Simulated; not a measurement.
# Pr2Cr2O8, PBE: a self-consistent calculation at fixed positions

Program: an electronic-structure code (development build), plane waves with its own PAW datasets. The cell is a known structure type with other elements put in, then strained and with its atoms displaced. It was generated, and needn't be a real material.

## Input

Lengths are in Å, energies in eV and positions fractional. Keys for the starting density, mixing and convergence are left out.

```yaml
crystal:
  lattice:
    - [-3.635449, 3.629885, 3.186773]
    - [3.638383, -3.63615, 3.197267]
    - [3.650516, 3.651217, -3.19392]
  atoms:
    - { symbol: Pr, position: [0.992165, 0.004726, 0.998713] }
    - { symbol: Pr, position: [0.744531, 0.246463, 0.496] }
    - { symbol: Cr, position: [0.490239, 0.501607, 0.998881] }
    - { symbol: Cr, position: [0.245346, 0.740126, 0.493565] }
    - { symbol: O, position: [0.513908, 0.34467, 0.173631] }
    - { symbol: O, position: [0.075022, 0.39072, 0.314882] }
    - { symbol: O, position: [0.171113, 0.350475, 0.811763] }
    - { symbol: O, position: [0.087511, 0.762507, 0.677765] }
    - { symbol: O, position: [0.237093, 0.916339, 0.304387] }
    - { symbol: O, position: [0.67975, 0.487563, 0.830936] }
    - { symbol: O, position: [0.614704, 0.937207, 0.688061] }
    - { symbol: O, position: [0.663472, 0.833843, 0.176367] }
kpoints:
  mp_grid: { grid: [4, 4, 4], shift: [0.5, 0.0, 0.5] }
magnetization:
  spin_polarized: false
scf:
  occupations: { method: fermi_dirac }
  lower_state_search: "off"
hamiltonian:
  pseudopotentials: { kind: paw }
  xc: pbe
basis:
  ecutwfc: 420
```

## Result

- Free energy: -25173.9633 eV per cell, -2097.8303 eV per atom (its zero depends on the PAW datasets)
- Energy extrapolated to zero smearing: -25173.5192 eV per cell
- Valence electrons: 102
- k-points at the start of the run: 32
- Spin: not polarised

Electrons near each atom are the smooth valence density's integral over a sphere (radii in Å: Pr 1.40, Cr 1.40, O 0.95). The spheres may overlap, only waves up to 11 Å⁻¹ are summed, and the values aren't ionic charges.

| Atom | Electrons |
|---|---|
| Pr 1 | 10.43 |
| Pr 2 | 10.40 |
| Cr 3 | 17.10 |
| Cr 4 | 15.70 |
| O 5 | 5.77 |
| O 6 | 5.74 |
| O 7 | 5.83 |
| O 8 | 5.72 |
| O 9 | 5.67 |
| O 10 | 5.68 |
| O 11 | 5.69 |
| O 12 | 5.79 |

Long-wave Fourier components of the smooth valence density, as its integral over the cell times exp(-iG·r), in electrons:

| h k l | d, Å | Re | Im |
|---|---|---|---|
| 0 0 1 | 5.162 | 1.22 | -0.64 |
| 1 -1 0 | 5.141 | 0.04 | 1.74 |
| 0 1 -1 | 4.805 | -5.62 | -4.32 |
| 0 1 0 | 4.805 | -6.07 | 4.65 |
| 1 0 -1 | 4.800 | -5.33 | 4.79 |
| 1 0 0 | 4.795 | -4.70 | -4.73 |
| 1 -1 -1 | 3.644 | 41.9 | 0.59 |
| 1 -1 1 | 3.640 | 41.4 | 0.09 |
| 1 1 -1 | 3.192 | 3.31 | -0.21 |
| 0 1 -2 | 2.907 | -11.2 | 10.9 |
| 1 0 -2 | 2.906 | -10.6 | -9.32 |
| 0 1 1 | 2.906 | -10.1 | -9.80 |
| 1 0 1 | 2.903 | -12.0 | 10.4 |
| 1 -2 0 | 2.901 | -11.2 | 10.3 |

This state isn't known to be the ground state.
